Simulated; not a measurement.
# Cl6Dy2, PBE +U: a self-consistent calculation at fixed positions

Program: an electronic-structure code (development build), plane waves with its own PAW datasets. The cell is strained, with displaced atoms. It was generated, and needn't be a real material.

## Input

Lengths are in Å, energies in eV and positions fractional. Keys for the starting density, mixing and convergence are left out.

```yaml
crystal:
  lattice:
    - [3.785853, 0.016027, -0.061126]
    - [1.868116, -5.616328, -0.080505]
    - [0.136268, -0.071918, -8.432503]
  atoms:
    - { symbol: Cl, position: [0.659808, 0.792448, 0.699227] }
    - { symbol: Cl, position: [0.409061, 0.188045, 0.222685] }
    - { symbol: Cl, position: [0.129237, 0.714277, 0.437419] }
    - { symbol: Cl, position: [0.801102, 0.333398, 0.940676] }
    - { symbol: Cl, position: [0.900628, 0.33013, 0.586843] }
    - { symbol: Cl, position: [0.184098, 0.654817, 0.113702] }
    - { symbol: Dy, position: [0.322043, 0.511419, 0.763983], spin: 5.0 }
    - { symbol: Dy, position: [0.765987, 0.433772, 0.257365], spin: 5.0 }
kpoints:
  mp_grid: { grid: [5, 3, 2], shift: [0.5, 0.5, 0.5] }
magnetization:
  spin_polarized: true
scf:
  occupations: { method: fermi_dirac }
hamiltonian:
  pseudopotentials: { kind: paw }
  xc: pbe
  hubbard: { projectors: atomic, sites: [{ species: Dy, l: f, u_eff: 6.94 }] }
basis:
  ecutwfc: 420
```

## Result

- Free energy: -27699.8796 eV per cell, -3462.4849 eV per atom (its zero depends on the PAW datasets)
- Energy extrapolated to zero smearing: -27699.8796 eV per cell
- Valence electrons: 82
- k-points at the start of the run: 15
- Spin: collinear
- Total spin moment of the cell: about 10.0 μB

Electrons near each atom are the smooth valence density's integral over a sphere (radii in Å: Cl 1.28, Dy 1.40). The spheres may overlap, only waves up to 11 Å⁻¹ are summed, and the values aren't ionic charges. The spin moments are the program's own, from other spheres that don't overlap.

| Atom | Electrons | Spin moment, μB |
|---|---|---|
| Cl 1 | 6.38 | -0.01 |
| Cl 2 | 6.49 | -0.01 |
| Cl 3 | 6.28 | -0.01 |
| Cl 4 | 6.42 | -0.01 |
| Cl 5 | 6.36 | -0.01 |
| Cl 6 | 6.40 | -0.01 |
| Dy 7 | 17.92 | 4.94 |
| Dy 8 | 17.98 | 4.93 |

Long-wave Fourier components of the smooth valence density, as the integral over the cell of the density times exp(-iG·r), in electrons:

| h k l | d, Å | Re | Im |
|---|---|---|---|
| 0 0 1 | 8.428 | -0.81 | -1.28 |
| 0 1 0 | 5.623 | -38.7 | -4.89 |
| 0 1 1 | 4.716 | -10.6 | -5.64 |
| 0 1 -1 | 4.640 | 6.01 | -2.07 |
| 0 0 2 | 4.214 | -28.5 | -3.02 |
| 1 0 0 | 3.596 | -1.10 | 2.17 |
| 1 1 0 | 3.577 | 11.8 | -0.25 |
| 0 1 2 | 3.401 | 21.1 | 1.35 |
| 0 1 -2 | 3.344 | 18.7 | 6.49 |
| 1 0 1 | 3.338 | 10.1 | -7.43 |
| 1 1 1 | 3.336 | -11.3 | 3.59 |
| 1 0 -1 | 3.278 | -16.9 | 4.22 |
| 1 1 -1 | 3.251 | 16.4 | 1.32 |
| 0 2 0 | 2.812 | 7.65 | 7.64 |

This state isn't known to be the ground state. An open f shell has many self-consistent states, and a run often ends in a higher one.
